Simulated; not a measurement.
# Cs2S4Ag6, a composed functional: a self-consistent calculation at fixed positions

Program: an electronic-structure code (development build), plane waves with its own PAW datasets. The cell is a known structure type with other elements put in, at an estimated volume, with no exact symmetry. It was generated, and needn't be a real material.

## Input

Lengths are in Å, energies in eV and positions fractional. Keys for the starting density, mixing and convergence are left out.

```yaml
crystal:
  lattice:
    - [0.02210163, 4.3805333, 0.01421787]
    - [8.1962761, -2.14893687, -0.06072253]
    - [3.61555446, -0.00924372, -8.24762544]
  atoms:
    - { symbol: Cs, position: [0.135806, 0.272901, 0.958585] }
    - { symbol: Cs, position: [0.864036, 0.724906, 0.040417] }
    - { symbol: S, position: [0.196676, 0.382245, 0.319634] }
    - { symbol: S, position: [0.803633, 0.611761, 0.683698] }
    - { symbol: Ag, position: [0.594441, 0.192446, 0.351383] }
    - { symbol: Ag, position: [0.417142, 0.812457, 0.644161] }
    - { symbol: Ag, position: [0.674722, 0.375729, 0.572686] }
    - { symbol: Ag, position: [0.31075, 0.61755, 0.427792] }
    - { symbol: Ag, position: [0.067629, 0.115298, 0.601989] }
    - { symbol: Ag, position: [0.950098, 0.886469, 0.397151] }
    - { symbol: S, position: [0.516101, 0.039483, 0.763911] }
    - { symbol: S, position: [0.477193, 0.959272, 0.233829] }
kpoints:
  mp_grid: { grid: [4, 3, 3], shift: [0.0, 0.0, 0.0] }
magnetization:
  spin_polarized: false
scf:
  occupations: { method: methfessel_paxton, width: 0.0792 }
  lower_state_search: "off"
hamiltonian:
  pseudopotentials: { kind: paw }
  xc:
    exchange: { pbe: { weight: 1.0, kappa: 1.177, mu: 0.2623 } }
    correlation: lda
basis:
  ecutwfc: 420
```

## Result

- Free energy: -61391.4714 eV per cell, -5115.9559 eV per atom (its zero depends on the PAW datasets)
- Energy extrapolated to zero smearing: -61391.4714 eV per cell
- Valence electrons: 156
- k-points at the start of the run: 19
- Spin: not polarised

Electrons near each atom are the smooth valence density's integral over a sphere (radii in Å: Cs 1.40, S 1.32, Ag 1.40). The spheres may overlap, only waves up to 11 Å⁻¹ are summed, and the values aren't ionic charges.

| Atom | Electrons |
|---|---|
| Cs 1 | 6.72 |
| Cs 2 | 6.72 |
| S 3 | 5.37 |
| S 4 | 5.34 |
| Ag 5 | 18.06 |
| Ag 6 | 18.05 |
| Ag 7 | 18.07 |
| Ag 8 | 18.05 |
| Ag 9 | 18.10 |
| Ag 10 | 18.08 |
| S 11 | 5.40 |
| S 12 | 5.38 |

Long-wave Fourier components of the smooth valence density, as the integral over the cell of the density times exp(-iG·r), in electrons:

| h k l | d, Å | Re | Im |
|---|---|---|---|
| 0 0 1 | 8.224 | -71.2 | -0.23 |
| 0 1 0 | 7.495 | 14.2 | -1.01 |
| 0 1 1 | 7.186 | -5.48 | 0.74 |
| 0 1 -1 | 4.672 | -1.79 | 0.26 |
| 0 1 2 | 4.450 | -14.5 | -0.35 |
| 1 0 0 | 4.218 | -9.04 | -1.39 |
| 1 -1 0 | 4.191 | -4.51 | -1.41 |
| 0 0 2 | 4.112 | 14.1 | -0.19 |
| 0 2 1 | 4.098 | -1.33 | -0.58 |
| 1 -1 -1 | 3.930 | 6.70 | -0.25 |
| 1 0 1 | 3.930 | 9.41 | 0.24 |
| 0 2 0 | 3.747 | -16.5 | 0.65 |
| 1 0 -1 | 3.598 | 6.15 | 2.53 |
| 0 2 2 | 3.593 | 2.37 | 0.62 |

This state isn't known to be the ground state.
